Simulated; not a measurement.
# Sr2RuO4, r2SCAN: a self-consistent calculation at fixed positions

Program: an electronic-structure code (development build), plane waves with its own PAW datasets. The cell is strained, with displaced atoms. It was generated, and needn't be a real material.

## Input

Lengths are in Å, energies in eV and positions fractional. Keys for the starting density, mixing and convergence are left out.

```yaml
crystal:
  lattice:
    - [-0.010469, 3.733211, -0.014352]
    - [3.784655, -0.010469, -0.017037]
    - [1.915045, 1.884918, -6.098018]
  atoms:
    - { symbol: Sr, position: [0.388268, 0.311788, 0.291725] }
    - { symbol: Sr, position: [0.622499, 0.594224, 0.720514] }
    - { symbol: Ru, position: [0.979503, 0.955887, 0.013808] }
    - { symbol: O, position: [0.4446, 0.998986, 0.024221] }
    - { symbol: O, position: [0.977722, 0.503894, 0.998678] }
    - { symbol: O, position: [0.122999, 0.178708, 0.673504] }
    - { symbol: O, position: [0.831558, 0.844075, 0.329454] }
kpoints:
  mp_grid: { grid: [5, 5, 3], shift: [0.5, 0.0, 0.0] }
magnetization:
  spin_polarized: false
scf:
  occupations: { method: methfessel_paxton, width: 0.0229 }
  lower_state_search: "off"
hamiltonian:
  pseudopotentials: { kind: paw }
  xc: r2scan
basis:
  ecutwfc: 500
```

## Result

- Free energy: -15279.4826 eV per cell, -2182.7832 eV per atom (its zero depends on the PAW datasets)
- Energy extrapolated to zero smearing: -15279.4826 eV per cell
- Valence electrons: 60
- k-points at the start of the run: 38
- Spin: not polarised

Electrons near each atom are the smooth valence density's integral over a sphere (radii in Å: Sr 1.40, Ru 1.40, O 0.95). The spheres may overlap, only waves up to 11 Å⁻¹ are summed, and the values aren't ionic charges.

| Atom | Electrons |
|---|---|
| Sr 1 | 8.27 |
| Sr 2 | 8.21 |
| Ru 3 | 16.70 |
| O 4 | 5.95 |
| O 5 | 5.95 |
| O 6 | 5.72 |
| O 7 | 5.77 |

Long-wave Fourier components of the smooth valence density, as the integral over the cell of the density times exp(-iG·r), in electrons:

| h k l | d, Å | Re | Im |
|---|---|---|---|
| 0 0 1 | 6.082 | 16.0 | -1.80 |
| 0 1 1 | 3.623 | 9.31 | -0.79 |
| 0 1 0 | 3.604 | 8.65 | 0.67 |
| 1 0 1 | 3.577 | 9.45 | 1.24 |
| 1 0 0 | 3.561 | 8.68 | 1.53 |
| 0 0 2 | 3.041 | 4.58 | -2.19 |
| 0 1 2 | 2.779 | 7.47 | 2.14 |
| 1 0 2 | 2.757 | 8.19 | -1.86 |
| 0 1 -1 | 2.754 | 6.61 | 6.93 |
| 1 0 -1 | 2.736 | 7.35 | -0.87 |
| 1 -1 0 | 2.665 | 16.0 | -4.12 |
| 1 1 1 | 2.650 | 15.8 | 3.57 |
| 1 -1 -1 | 2.442 | -2.67 | -3.38 |
| 1 -1 1 | 2.440 | -6.98 | -3.22 |

This state isn't known to be the ground state.
